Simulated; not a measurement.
# PtCoF6, r2SCAN +U: a self-consistent calculation at fixed positions

Program: an electronic-structure code (development build), plane waves with its own PAW datasets. The cell matches entry 1536613 of the Crystallography Open Database, at 0.974 times its volume per atom.

## Input

Lengths are in Å, energies in eV and positions fractional. Keys for the starting density, mixing and convergence are left out.

```yaml
crystal:
  lattice:
    - [2.47844241, 1.43093368, 4.56363532]
    - [-2.47844241, 1.43093368, 4.56363532]
    - [0.0, -2.86185745, 4.56363532]
  atoms:
    - { symbol: Pt, position: [0.0, 0.0, 0.0] }
    - { symbol: Co, position: [0.5, 0.5, 0.5] }
    - { symbol: F, position: [0.236, 0.64, 0.875] }
    - { symbol: F, position: [0.875, 0.236, 0.64] }
    - { symbol: F, position: [0.64, 0.875, 0.236] }
    - { symbol: F, position: [0.764, 0.36, 0.125] }
    - { symbol: F, position: [0.125, 0.764, 0.36] }
    - { symbol: F, position: [0.36, 0.125, 0.764] }
kpoints:
  mp_grid: { grid: [5, 5, 5], shift: [0.0, 0.0, 0.0] }
magnetization:
  spin_polarized: true
scf:
  occupations: { method: fermi_dirac }
hamiltonian:
  pseudopotentials: { kind: paw }
  xc: r2scan
  hubbard:
    projectors: all-electron-ortho-atomic
    sites: [{ species: Co, l: d, u_eff: 3.66 }]
basis:
  ecutwfc: 500
```

## Result

- Free energy: -22523.0698 eV per cell, -2815.3837 eV per atom (its zero depends on the PAW datasets)
- Energy extrapolated to zero smearing: -22523.0698 eV per cell
- Valence electrons: 77
- k-points at the start of the run: 23
- Spin: collinear
- Total spin moment of the cell: about 3.0 μB

Electrons near each atom are the smooth valence density's integral over a sphere (radii in Å: Pt 1.40, Co 1.39, F 0.96). The spheres may overlap, only waves up to 11 Å⁻¹ are summed, and the values aren't ionic charges. The spin moments are the program's own, from other spheres that don't overlap.

| Atom | Electrons | Spin moment, μB |
|---|---|---|
| Pt 1 | 18.21 | 0.03 |
| Co 2 | 16.73 | 2.62 |
| F 3 | 6.82 | 0.02 |
| F 4 | 6.82 | 0.02 |
| F 5 | 6.82 | 0.02 |
| F 6 | 6.82 | 0.02 |
| F 7 | 6.82 | 0.02 |
| F 8 | 6.82 | 0.02 |

Eigenvalues of the Hubbard occupation matrices (spin up; spin down):

- Co 2 3d: 0.98 0.98 1.00 1.00 1.00; 0.04 0.08 0.08 0.99 0.99

Long-wave Fourier components of the smooth valence density, as its integral over the cell times exp(-iG·r), in electrons:

| h k l | d, Å | Re | Im |
|---|---|---|---|
| 1 1 1 | 4.564 | -0.32 | 0.00 |
| 0 0 1 | 4.096 | 1.11 | 0.00 |
| 0 1 0 | 4.096 | 1.11 | 0.00 |
| 1 0 0 | 4.096 | 1.11 | 0.00 |
| 0 1 1 | 3.637 | 31.2 | 0.00 |
| 1 0 1 | 3.637 | 31.2 | 0.00 |
| 1 1 0 | 3.637 | 31.2 | 0.00 |
| 1 1 2 | 2.676 | 16.3 | 0.00 |
| 1 2 1 | 2.676 | 16.3 | 0.00 |
| 2 1 1 | 2.676 | 16.3 | 0.00 |
| 0 1 -1 | 2.478 | 6.59 | 0.00 |
| 1 0 -1 | 2.478 | 6.59 | 0.00 |
| 1 -1 0 | 2.478 | 6.59 | 0.00 |
| 1 2 2 | 2.308 | -4.10 | 0.00 |

This state isn't known to be the ground state.
